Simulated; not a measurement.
# Br8Pa2, r2SCAN: a self-consistent calculation at fixed positions

Program: an electronic-structure code (development build), plane waves with its own PAW datasets. The cell matches entry 1527192 of the Crystallography Open Database, at 0.985 times its volume per atom.

## Input

Lengths are in Å, energies in eV and positions fractional. Keys for the starting density, mixing and convergence are left out.

```yaml
crystal:
  lattice:
    - [-4.389158, 4.389158, 3.957902]
    - [4.389158, -4.389158, 3.957902]
    - [4.389158, 4.389158, -3.957902]
  atoms:
    - { symbol: Br, position: [0.361, 0.804, 0.557] }
    - { symbol: Br, position: [0.804, 0.747, 0.443] }
    - { symbol: Br, position: [0.747, 0.804, 0.943] }
    - { symbol: Br, position: [0.804, 0.361, 0.057] }
    - { symbol: Br, position: [0.639, 0.196, 0.443] }
    - { symbol: Br, position: [0.196, 0.639, 0.943] }
    - { symbol: Br, position: [0.253, 0.196, 0.057] }
    - { symbol: Br, position: [0.196, 0.253, 0.557] }
    - { symbol: Pa, position: [0.125, 0.875, 0.25] }
    - { symbol: Pa, position: [0.875, 0.125, 0.75] }
kpoints:
  mp_grid: { grid: [3, 3, 3], shift: [0.0, 0.0, 0.0] }
magnetization:
  spin_polarized: false
scf:
  occupations: { method: fermi_dirac }
  lower_state_search: "off"
hamiltonian:
  pseudopotentials: { kind: paw }
  xc: r2scan
basis:
  ecutwfc: 500
```

## Result

- Free energy: -49674.0382 eV per cell, -4967.4038 eV per atom (its zero depends on the PAW datasets)
- Energy extrapolated to zero smearing: -49673.7861 eV per cell
- Valence electrons: 82
- k-points at the start of the run: 6
- Spin: not polarised

Electrons near each atom are the smooth valence density's integral over a sphere (radii in Å: Br 1.40, Pa 1.40). The spheres may overlap, only waves up to 11 Å⁻¹ are summed, and the values aren't ionic charges.

| Atom | Electrons |
|---|---|
| Br 1 | 6.18 |
| Br 2 | 6.18 |
| Br 3 | 6.18 |
| Br 4 | 6.18 |
| Br 5 | 6.18 |
| Br 6 | 6.18 |
| Br 7 | 6.18 |
| Br 8 | 6.18 |
| Pa 9 | 9.65 |
| Pa 10 | 9.65 |

Long-wave Fourier components of the smooth valence density, as its integral over the cell times exp(-iG·r), in electrons:

| h k l | d, Å | Re | Im |
|---|---|---|---|
| 0 1 0 | 5.879 | 13.4 | 0.00 |
| 0 1 -1 | 5.879 | -13.4 | 0.00 |
| 1 0 0 | 5.879 | 13.4 | 0.00 |
| 1 0 -1 | 5.879 | 13.4 | 0.00 |
| 1 -1 1 | 4.389 | -19.5 | 0.00 |
| 1 -1 -1 | 4.389 | 19.5 | 0.00 |
| 0 1 1 | 3.517 | -0.17 | 0.00 |
| 0 1 -2 | 3.517 | 0.17 | 0.00 |
| 1 0 1 | 3.517 | 0.17 | 0.00 |
| 1 0 -2 | 3.517 | 0.17 | 0.00 |
| 1 -2 0 | 3.517 | 0.17 | 0.00 |
| 1 -2 1 | 3.517 | 0.17 | 0.00 |
| 2 -1 0 | 3.517 | 0.17 | 0.00 |
| 2 -1 -1 | 3.517 | -0.17 | 0.00 |

This state isn't known to be the ground state.
